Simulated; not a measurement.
# ErRh3B2, r2SCAN +U: a self-consistent calculation at fixed positions

Program: an electronic-structure code (development build), plane waves with its own PAW datasets. The cell is strained, with displaced atoms. It was generated, and needn't be a real material.

## Input

Lengths are in Å, energies in eV and positions fractional. Keys for the starting density, mixing and convergence are left out.

```yaml
crystal:
  lattice:
    - [2.655927, 4.52565, -0.024894]
    - [2.628576, -4.509807, 0.023531]
    - [0.019448, 0.016269, -3.056327]
  atoms:
    - { symbol: Er, position: [0.988588, 0.018386, 0.019075], spin: 3.0 }
    - { symbol: Rh, position: [0.526227, 0.497934, 0.480493], spin: -1.0 }
    - { symbol: Rh, position: [0.473867, 0.99615, 0.489159], spin: 1.0 }
    - { symbol: Rh, position: [0.008736, 0.497549, 0.48935], spin: -1.0 }
    - { symbol: B, position: [0.338473, 0.684249, 0.967448] }
    - { symbol: B, position: [0.670123, 0.332635, 0.04051] }
kpoints:
  mp_grid: { grid: [4, 4, 6], shift: [0.0, 0.0, 0.5] }
magnetization:
  spin_polarized: true
scf:
  occupations: { method: methfessel_paxton, width: 0.0279 }
hamiltonian:
  pseudopotentials: { kind: paw }
  xc: r2scan
  hubbard:
    projectors: all-electron-ortho-atomic
    sites:
      - { species: Er, l: f, u_eff: 6.54 }
      - { species: Rh, l: d, u_eff: 1.11 }
basis:
  ecutwfc: 500
```

## Result

- Free energy: -31659.5647 eV per cell, -5276.5941 eV per atom (its zero depends on the PAW datasets)
- Energy extrapolated to zero smearing: -31659.5647 eV per cell
- Valence electrons: 79
- k-points at the start of the run: 48
- Spin: collinear
- Total spin moment of the cell: about 3.0 μB

Electrons near each atom are the smooth valence density's integral over a sphere (radii in Å: Er 1.40, Rh 1.40, B 1.15). The spheres may overlap, only waves up to 11 Å⁻¹ are summed, and the values aren't ionic charges. The spin moments are the program's own, from other spheres that don't overlap.

| Atom | Electrons | Spin moment, μB |
|---|---|---|
| Er 1 | 19.95 | 3.04 |
| Rh 2 | 16.98 | -0.02 |
| Rh 3 | 17.03 | -0.02 |
| Rh 4 | 16.95 | -0.03 |
| B 5 | 3.17 | -0.01 |
| B 6 | 3.39 | -0.01 |

Long-wave Fourier components of the smooth valence density, as its integral over the cell times exp(-iG·r), in electrons:

| h k l | d, Å | Re | Im |
|---|---|---|---|
| 1 0 0 | 4.573 | 2.16 | 0.59 |
| 0 1 0 | 4.550 | 1.97 | -2.01 |
| 1 -1 0 | 4.518 | 1.34 | -0.15 |
| 0 0 1 | 3.056 | -15.5 | -4.67 |
| 1 1 0 | 2.642 | 5.58 | -3.63 |
| 2 -1 0 | 2.623 | 5.28 | 10.6 |
| 1 -2 0 | 2.610 | 5.07 | 3.96 |
| 1 0 1 | 2.554 | 21.1 | 1.07 |
| 1 -1 1 | 2.544 | 20.2 | 3.21 |
| 0 1 1 | 2.537 | 20.1 | -1.69 |
| 0 1 -1 | 2.537 | 21.3 | -1.03 |
| 1 0 -1 | 2.528 | 19.8 | 1.79 |
| 1 -1 -1 | 2.519 | 20.7 | 5.87 |
| 2 0 0 | 2.287 | 33.9 | 0.74 |

This state isn't known to be the ground state. An open f shell has many self-consistent states, and a run often ends in a higher one.
